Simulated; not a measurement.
# Bi4F10Ga2, a composed functional: a self-consistent calculation at fixed positions

Program: an electronic-structure code (development build), plane waves with its own PAW datasets. The cell is a known structure type with other elements put in, at an estimated volume. It was generated, and needn't be a real material.

## Input

Lengths are in Å, energies in eV and positions fractional. Keys for the starting density, mixing and convergence are left out.

```yaml
crystal:
  lattice:
    - [0.0, 5.728345, 0.0]
    - [8.169123, -2.864173, 0.0]
    - [0.0, 0.0, -5.606332]
  atoms:
    - { symbol: Bi, position: [0.38585, 0.33554, 0.75] }
    - { symbol: Bi, position: [0.61415, 0.66446, 0.25] }
    - { symbol: Bi, position: [0.05031, 0.66446, 0.75] }
    - { symbol: Bi, position: [0.94969, 0.33554, 0.25] }
    - { symbol: F, position: [0.579, 0.0, 0.471] }
    - { symbol: F, position: [0.421, 0.0, 0.971] }
    - { symbol: F, position: [0.2638, 0.1916, 0.334] }
    - { symbol: F, position: [0.7362, 0.8084, 0.834] }
    - { symbol: F, position: [0.0722, 0.8084, 0.334] }
    - { symbol: F, position: [0.9278, 0.1916, 0.834] }
    - { symbol: Ga, position: [0.6862, 0.0, 0.7874] }
    - { symbol: Ga, position: [0.3138, 0.0, 0.2874] }
    - { symbol: F, position: [0.735, 0.506, 0.525] }
    - { symbol: F, position: [0.265, 0.494, 0.025] }
    - { symbol: F, position: [0.229, 0.494, 0.525] }
    - { symbol: F, position: [0.771, 0.506, 0.025] }
kpoints:
  mp_grid: { grid: [4, 3, 3], shift: [0.0, 0.5, 0.0] }
magnetization:
  spin_polarized: false
scf:
  occupations: { method: fermi_dirac }
  lower_state_search: "off"
hamiltonian:
  pseudopotentials: { kind: paw }
  xc: { exchange: slater, correlation: vwn5 }
basis:
  ecutwfc: 420
```

## Result

- Free energy: -63695.3956 eV per cell, -3980.9622 eV per atom (its zero depends on the PAW datasets)
- Energy extrapolated to zero smearing: -63695.3227 eV per cell
- Valence electrons: 156
- k-points at the start of the run: 14
- Spin: not polarised

Electrons near each atom are the smooth valence density's integral over a sphere (radii in Å: Bi 1.40, F 0.96, Ga 1.40). The spheres may overlap, only waves up to 11 Å⁻¹ are summed, and the values aren't ionic charges.

| Atom | Electrons |
|---|---|
| Bi 1 | 12.68 |
| Bi 2 | 12.68 |
| Bi 3 | 12.68 |
| Bi 4 | 12.68 |
| F 5 | 6.74 |
| F 6 | 6.74 |
| F 7 | 6.70 |
| F 8 | 6.70 |
| F 9 | 6.70 |
| F 10 | 6.70 |
| Ga 11 | 13.31 |
| Ga 12 | 13.31 |
| F 13 | 6.69 |
| F 14 | 6.69 |
| F 15 | 6.69 |
| F 16 | 6.69 |

Long-wave Fourier components of the smooth valence density, as its integral over the cell times exp(-iG·r), in electrons:

| h k l | d, Å | Re | Im |
|---|---|---|---|
| 0 1 0 | 8.169 | -7.15 | 0.00 |
| 1 -1 0 | 5.406 | -4.47 | 0.00 |
| 1 0 0 | 5.406 | -4.47 | 0.00 |
| 0 2 0 | 4.085 | 19.3 | 0.00 |
| 1 1 0 | 3.947 | -30.4 | 0.00 |
| 1 -2 0 | 3.947 | -30.4 | 0.00 |
| 1 0 1 | 3.891 | -12.9 | 7.32 |
| 1 0 -1 | 3.891 | 12.9 | 7.32 |
| 1 -1 1 | 3.891 | -12.9 | 7.32 |
| 1 -1 -1 | 3.891 | 12.9 | 7.32 |
| 1 1 1 | 3.227 | -44.7 | -3.37 |
| 1 1 -1 | 3.227 | 44.7 | -3.37 |
| 1 -2 1 | 3.227 | -44.7 | -3.37 |
| 1 -2 -1 | 3.227 | 44.7 | -3.37 |

This state isn't known to be the ground state.
